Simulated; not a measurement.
# Ti2O2, LDA +U: a self-consistent calculation at fixed positions

Program: an electronic-structure code (development build), plane waves with its own PAW datasets. The cell is a known structure type with other elements put in, at an estimated volume. It was generated, and needn't be a real material.

## Input

Lengths are in Å, energies in eV and positions fractional. Keys for the starting density, mixing and convergence are left out.

```yaml
crystal:
  lattice:
    - [4.51775353, 2.25887677, 2.25887677]
    - [2.25887677, 4.51775353, 2.25887677]
    - [2.25887677, 2.25887677, 4.51775353]
  atoms:
    - { symbol: Ti, position: [0.0, 0.0, 0.0], spin: 2.0 }
    - { symbol: Ti, position: [0.5, 0.5, 0.5], spin: 2.0 }
    - { symbol: O, position: [0.25, 0.25, 0.25] }
    - { symbol: O, position: [0.75, 0.75, 0.75] }
kpoints:
  mp_grid: { grid: [7, 7, 7], shift: [0.5, 0.5, 0.5] }
magnetization:
  spin_polarized: true
scf:
  occupations: { method: fermi_dirac }
hamiltonian:
  pseudopotentials: { kind: paw }
  xc: lda
  hubbard:
    projectors: all-electron-ortho-atomic
    sites: [{ species: Ti, l: d, u_eff: 3.15 }]
basis:
  ecutwfc: 420
```

## Result

- Free energy: -6010.4017 eV per cell, -1502.6004 eV per atom (its zero depends on the PAW datasets)
- Energy extrapolated to zero smearing: -6010.4002 eV per cell
- Valence electrons: 36
- k-points at the start of the run: 172 (the crystal's symmetry wasn't imposed)
- Spin: collinear
- Total spin moment of the cell: about 0.0 μB

Electrons near each atom are the smooth valence density's integral over a sphere (radii in Å: Ti 1.40, O 0.95). The spheres may overlap, only waves up to 11 Å⁻¹ are summed, and the values aren't ionic charges. The spin moments are the program's own, from other spheres that don't overlap.

| Atom | Electrons | Spin moment, μB |
|---|---|---|
| Ti 1 | 10.96 | 1.32 |
| Ti 2 | 10.96 | -1.32 |
| O 3 | 5.68 | 0.00 |
| O 4 | 5.68 | 0.00 |

Long-wave Fourier components of the smooth valence density, as its integral over the cell times exp(-iG·r), in electrons:

| h k l | d, Å | Re | Im |
|---|---|---|---|
| 2 2 2 | 2.608 | 4.96 | 0.00 |
| 1 0 1 | 2.608 | 4.96 | 0.00 |
| 1 1 0 | 2.608 | 4.96 | 0.00 |
| 0 1 1 | 2.608 | 5.14 | 0.00 |
| 1 1 2 | 2.259 | 18.3 | 0.00 |
| 1 2 1 | 2.259 | 18.3 | 0.00 |
| 2 1 1 | 2.259 | 18.3 | 0.00 |
| 2 3 3 | 1.597 | 11.2 | 0.00 |
| 3 3 2 | 1.597 | 10.7 | 0.00 |
| 3 2 3 | 1.597 | 10.7 | 0.00 |
| 0 1 -1 | 1.597 | 10.7 | 0.00 |
| 1 0 -1 | 1.597 | 11.2 | 0.00 |
| 1 -1 0 | 1.597 | 11.2 | 0.00 |
| 3 3 4 | 1.362 | 2.07 | 0.00 |

This state isn't known to be the ground state.
